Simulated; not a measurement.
# I4P2N2, a composed functional: a self-consistent calculation at fixed positions

Program: an electronic-structure code (development build), plane waves with its own PAW datasets. The cell is a known structure type with other elements put in, at an estimated volume. It was generated, and needn't be a real material.

## Input

Lengths are in Å, energies in eV and positions fractional. Keys for the starting density, mixing and convergence are left out.

```yaml
crystal:
  lattice:
    - [5.832358, 3.610827, 0.0]
    - [5.832358, -3.610827, 0.0]
    - [0.0, 0.0, -6.52365]
  atoms:
    - { symbol: I, position: [0.424, 0.826, 0.932] }
    - { symbol: I, position: [0.576, 0.174, 0.432] }
    - { symbol: I, position: [0.174, 0.576, 0.932] }
    - { symbol: I, position: [0.826, 0.424, 0.432] }
    - { symbol: P, position: [0.129, 0.871, 0.0] }
    - { symbol: P, position: [0.871, 0.129, 0.5] }
    - { symbol: "N", position: [0.915, 0.085, 0.797] }
    - { symbol: "N", position: [0.085, 0.915, 0.297] }
kpoints:
  mp_grid: { grid: [3, 3, 3], shift: [0.0, 0.0, 0.0] }
magnetization:
  spin_polarized: false
scf:
  occupations: { method: cold, width: 0.0115 }
  lower_state_search: "off"
hamiltonian:
  pseudopotentials: { kind: paw }
  xc: { exchange: r2scan, correlation: pbesol }
basis:
  ecutwfc: 500
```

## Result

- Free energy: -32428.9362 eV per cell, -4053.6170 eV per atom (its zero depends on the PAW datasets)
- Energy extrapolated to zero smearing: -32428.9362 eV per cell
- Valence electrons: 88
- k-points at the start of the run: 8
- Spin: not polarised

Electrons near each atom are the smooth valence density's integral over a sphere (radii in Å: I 1.40, P 1.39, N 1.02). The spheres may overlap, only waves up to 11 Å⁻¹ are summed, and the values aren't ionic charges.

| Atom | Electrons |
|---|---|
| I 1 | 15.60 |
| I 2 | 15.60 |
| I 3 | 15.60 |
| I 4 | 15.60 |
| P 5 | 6.26 |
| P 6 | 6.26 |
| N 7 | 4.62 |
| N 8 | 4.62 |

Long-wave Fourier components of the smooth valence density, as its integral over the cell times exp(-iG·r), in electrons:

| h k l | d, Å | Re | Im |
|---|---|---|---|
| 0 1 0 | 6.140 | 0.67 | 0.00 |
| 1 0 0 | 6.140 | 0.67 | 0.00 |
| 1 1 0 | 5.832 | 16.6 | 0.00 |
| 0 1 1 | 4.471 | -10.3 | 35.0 |
| 0 1 -1 | 4.471 | 10.3 | 35.0 |
| 1 0 1 | 4.471 | 10.3 | -35.0 |
| 1 0 -1 | 4.471 | -10.3 | -35.0 |
| 1 -1 0 | 3.611 | -34.9 | 0.00 |
| 1 2 0 | 3.424 | 18.7 | 0.00 |
| 2 1 0 | 3.424 | 18.7 | 0.00 |
| 0 0 2 | 3.262 | 26.2 | 36.9 |
| 1 -1 1 | 3.159 | -16.0 | 20.3 |
| 1 -1 -1 | 3.159 | 16.0 | 20.3 |
| 0 2 0 | 3.070 | 3.12 | 0.00 |

This state isn't known to be the ground state.
